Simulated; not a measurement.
# SrPb, PBE0: a self-consistent calculation at fixed positions

Program: an electronic-structure code (development build), plane waves with its own PAW datasets. The cell is a known structure type with other elements put in, at an estimated volume. It was generated, and needn't be a real material.

## Input

Lengths are in Å, energies in eV and positions fractional. Keys for the starting density, mixing and convergence are left out.

```yaml
crystal:
  lattice:
    - [4.07663, 0.0, 0.0]
    - [0.0, 4.07663, 0.0]
    - [0.0, 0.0, 4.07663]
  atoms:
    - { symbol: Sr, position: [0.0, 0.0, 0.0] }
    - { symbol: Pb, position: [0.5, 0.5, 0.5] }
kpoints:
  mp_grid: { grid: [3, 3, 3], shift: [0, 0, 0] }
magnetization:
  spin_polarized: false
scf:
  occupations: { method: gaussian, width: 0.2868 }
hamiltonian:
  pseudopotentials: { kind: paw }
  xc: pbe0
basis:
  ecutwfc: 420
```

## Result

The hybrid ran on the mesh above. Its free energy and density were then corrected to a 5×5×5 mesh, by adding the change that a PBE run showed between the two meshes.

- Free energy: -15454.7991 eV per cell, -7727.3996 eV per atom (its zero depends on the PAW datasets)
- Valence electrons: 24
- k-points at the start of the run: 4
- Spin: not polarised

Electrons near each atom are the smooth valence density's integral over a sphere (radii in Å: Sr 1.40, Pb 1.40). The spheres may overlap, only waves up to 11 Å⁻¹ are summed, and the values aren't ionic charges.

| Atom | Electrons |
|---|---|
| Sr 1 | 8.02 |
| Pb 2 | 12.04 |

Long-wave Fourier components of the smooth valence density, as the integral over the cell of the density times exp(-iG·r), in electrons:

| h k l | d, Å | Re | Im |
|---|---|---|---|
| 0 0 1 | 4.077 | -3.59 | 0.00 |
| 0 1 0 | 4.077 | -3.59 | 0.00 |
| 1 0 0 | 4.077 | -3.59 | 0.00 |
| 0 1 1 | 2.883 | 11.5 | 0.00 |
| 0 1 -1 | 2.883 | 11.5 | 0.00 |
| 1 0 1 | 2.883 | 11.5 | 0.00 |
| 1 0 -1 | 2.883 | 11.5 | 0.00 |
| 1 1 0 | 2.883 | 11.5 | 0.00 |
| 1 -1 0 | 2.883 | 11.5 | 0.00 |
| 1 1 1 | 2.354 | -2.13 | 0.00 |
| 1 1 -1 | 2.354 | -2.13 | 0.00 |
| 1 -1 1 | 2.354 | -2.13 | 0.00 |
| 1 -1 -1 | 2.354 | -2.13 | 0.00 |
| 0 0 2 | 2.038 | 6.84 | 0.00 |

This state isn't known to be the ground state.
